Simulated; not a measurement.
# In2Ge2O7, PBE with spin-orbit coupling: a self-consistent calculation at fixed positions

Program: an electronic-structure code (development build), plane waves with its own PAW datasets. The cell is strained, with displaced atoms. It was generated, and needn't be a real material.

## Input

Lengths are in Å, energies in eV and positions fractional. Keys for the starting density, mixing and convergence are left out.

```yaml
crystal:
  lattice:
    - [3.329732, 4.449406, 0.094424]
    - [3.211244, -4.359631, -0.133519]
    - [1.075711, -0.110376, -4.895021]
  atoms:
    - { symbol: In, position: [0.265032, 0.694235, 0.022511] }
    - { symbol: In, position: [0.673013, 0.253473, 0.991768] }
    - { symbol: Ge, position: [0.301648, 0.269795, 0.568503] }
    - { symbol: Ge, position: [0.74984, 0.746946, 0.43547] }
    - { symbol: O, position: [0.999441, 0.013434, 0.448762] }
    - { symbol: O, position: [0.440671, 0.383899, 0.271414] }
    - { symbol: O, position: [0.576445, 0.546796, 0.711333] }
    - { symbol: O, position: [0.380528, 0.100689, 0.775056] }
    - { symbol: O, position: [0.896539, 0.552779, 0.181206] }
    - { symbol: O, position: [0.60809, 0.929387, 0.229517] }
    - { symbol: O, position: [0.061594, 0.410617, 0.782784] }
kpoints:
  mp_grid: { grid: [4, 4, 4], shift: [0.5, 0.0, 0.5] }
magnetization:
  noncollinear: true
  spin_orbit: true
scf:
  occupations: { method: fermi_dirac }
hamiltonian:
  pseudopotentials: { kind: paw_fr }
  xc: pbe
basis:
  ecutwfc: 420
```

## Result

- Free energy: -23754.9952 eV per cell, -2159.5450 eV per atom (its zero depends on the PAW datasets)
- Energy extrapolated to zero smearing: -23754.9952 eV per cell
- Valence electrons: 96
- k-points at the start of the run: 32
- Spin: spinor wavefunctions, with every site's spin moment under 0.01 μB

Electrons near each atom are the smooth valence density's integral over a sphere (radii in Å: In 1.40, Ge 1.40, O 0.95). The spheres may overlap, only waves up to 11 Å⁻¹ are summed, and the values aren't ionic charges.

| Atom | Electrons |
|---|---|
| In 1 | 11.42 |
| In 2 | 11.99 |
| Ge 3 | 16.36 |
| Ge 4 | 15.25 |
| O 5 | 5.76 |
| O 6 | 5.98 |
| O 7 | 5.91 |
| O 8 | 6.16 |
| O 9 | 5.70 |
| O 10 | 5.88 |
| O 11 | 5.64 |

Long-wave Fourier components of the smooth valence density, as its integral over the cell times exp(-iG·r), in electrons:

| h k l | d, Å | Re | Im |
|---|---|---|---|
| 1 0 0 | 5.258 | -12.7 | 1.01 |
| 0 1 0 | 5.073 | -9.75 | -5.18 |
| 0 0 1 | 4.884 | -3.47 | -2.17 |
| 1 -1 0 | 4.399 | 11.3 | -5.87 |
| 0 1 1 | 3.948 | 8.00 | -3.39 |
| 1 0 1 | 3.885 | 10.5 | -2.70 |
| 1 -1 -1 | 3.356 | -43.2 | 0.26 |
| 1 0 -1 | 3.335 | -16.3 | 0.51 |
| 0 1 -1 | 3.204 | -19.4 | 2.47 |
| 1 1 0 | 3.188 | -12.1 | 8.32 |
| 1 -1 1 | 3.188 | -37.4 | 0.73 |
| 1 1 1 | 2.990 | 27.2 | 0.10 |
| 2 -1 0 | 2.703 | -2.39 | 5.63 |
| 2 0 0 | 2.629 | -11.4 | 1.79 |

This state isn't known to be the ground state.
